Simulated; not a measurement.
# Pb2Cs2Br6, PBE: a self-consistent calculation at fixed positions

Program: an electronic-structure code (development build), plane waves with its own PAW datasets. The cell is a slab in vacuum. It was generated, and needn't be a real material.

## Input

Lengths are in Å, energies in eV and positions fractional. Keys for the starting density, mixing and convergence are left out.

```yaml
crystal:
  lattice:
    - [5.490258, 0.0, 0.0]
    - [0.114246, 5.572828, 0.0]
    - [0.0, 0.0, 19.176827]
  atoms:
    - { symbol: Pb, position: [0.500637, 0.509193, 0.076383] }
    - { symbol: Pb, position: [0.522862, 0.499375, 0.359284] }
    - { symbol: Cs, position: [0.019987, 0.012696, 0.216204] }
    - { symbol: Cs, position: [0.018852, 0.02128, 0.499288] }
    - { symbol: Br, position: [0.51295, 0.003338, 0.074732] }
    - { symbol: Br, position: [0.512664, 0.02093, 0.356535] }
    - { symbol: Br, position: [0.510275, 0.502047, 0.222514] }
    - { symbol: Br, position: [0.507668, 0.529467, 0.503213] }
    - { symbol: Br, position: [0.991632, 0.498918, 0.070645] }
    - { symbol: Br, position: [0.004888, 0.513812, 0.3623] }
kpoints:
  mp_grid: { grid: [4, 3, 1], shift: [0.5, 0.0, 0.0] }
magnetization:
  spin_polarized: false
scf:
  occupations: { method: fermi_dirac, width: 0.1002 }
  lower_state_search: "off"
hamiltonian:
  pseudopotentials: { kind: paw }
  xc: pbe
basis:
  ecutwfc: 420
```

## Result

- Free energy: -51864.4190 eV per cell, -5186.4419 eV per atom (its zero depends on the PAW datasets)
- Energy extrapolated to zero smearing: -51864.4190 eV per cell
- Valence electrons: 88
- k-points at the start of the run: 6
- Spin: not polarised

Electrons near each atom are the smooth valence density's integral over a sphere (radii in Å: Pb 1.40, Cs 1.40, Br 1.40). The spheres may overlap, only waves up to 11 Å⁻¹ are summed, and the values aren't ionic charges.

| Atom | Electrons |
|---|---|
| Pb 1 | 11.99 |
| Pb 2 | 12.12 |
| Cs 3 | 6.68 |
| Cs 4 | 6.67 |
| Br 5 | 6.13 |
| Br 6 | 6.16 |
| Br 7 | 6.18 |
| Br 8 | 6.10 |
| Br 9 | 6.15 |
| Br 10 | 6.18 |

Long-wave Fourier components of the smooth valence density, as its integral over the cell times exp(-iG·r), in electrons:

| h k l | d, Å | Re | Im |
|---|---|---|---|
| 0 0 1 | 19.177 | -5.42 | -48.8 |
| 0 0 2 | 9.588 | 11.5 | -1.02 |
| 0 0 3 | 6.392 | 4.99 | -23.5 |
| 0 1 0 | 5.573 | -21.0 | -0.01 |
| 1 0 0 | 5.489 | -20.8 | 1.74 |
| 0 1 1 | 5.351 | -3.23 | 12.9 |
| 0 1 -1 | 5.351 | -2.36 | -12.3 |
| 1 0 1 | 5.277 | -1.65 | 12.8 |
| 1 0 -1 | 5.277 | -4.33 | -13.0 |
| 0 1 2 | 4.818 | -3.77 | -1.37 |
| 0 1 -2 | 4.818 | -4.81 | 3.16 |
| 0 0 4 | 4.794 | -6.84 | -20.4 |
| 1 0 2 | 4.764 | -4.51 | -1.64 |
| 1 0 -2 | 4.764 | -1.94 | 1.62 |

This state isn't known to be the ground state.
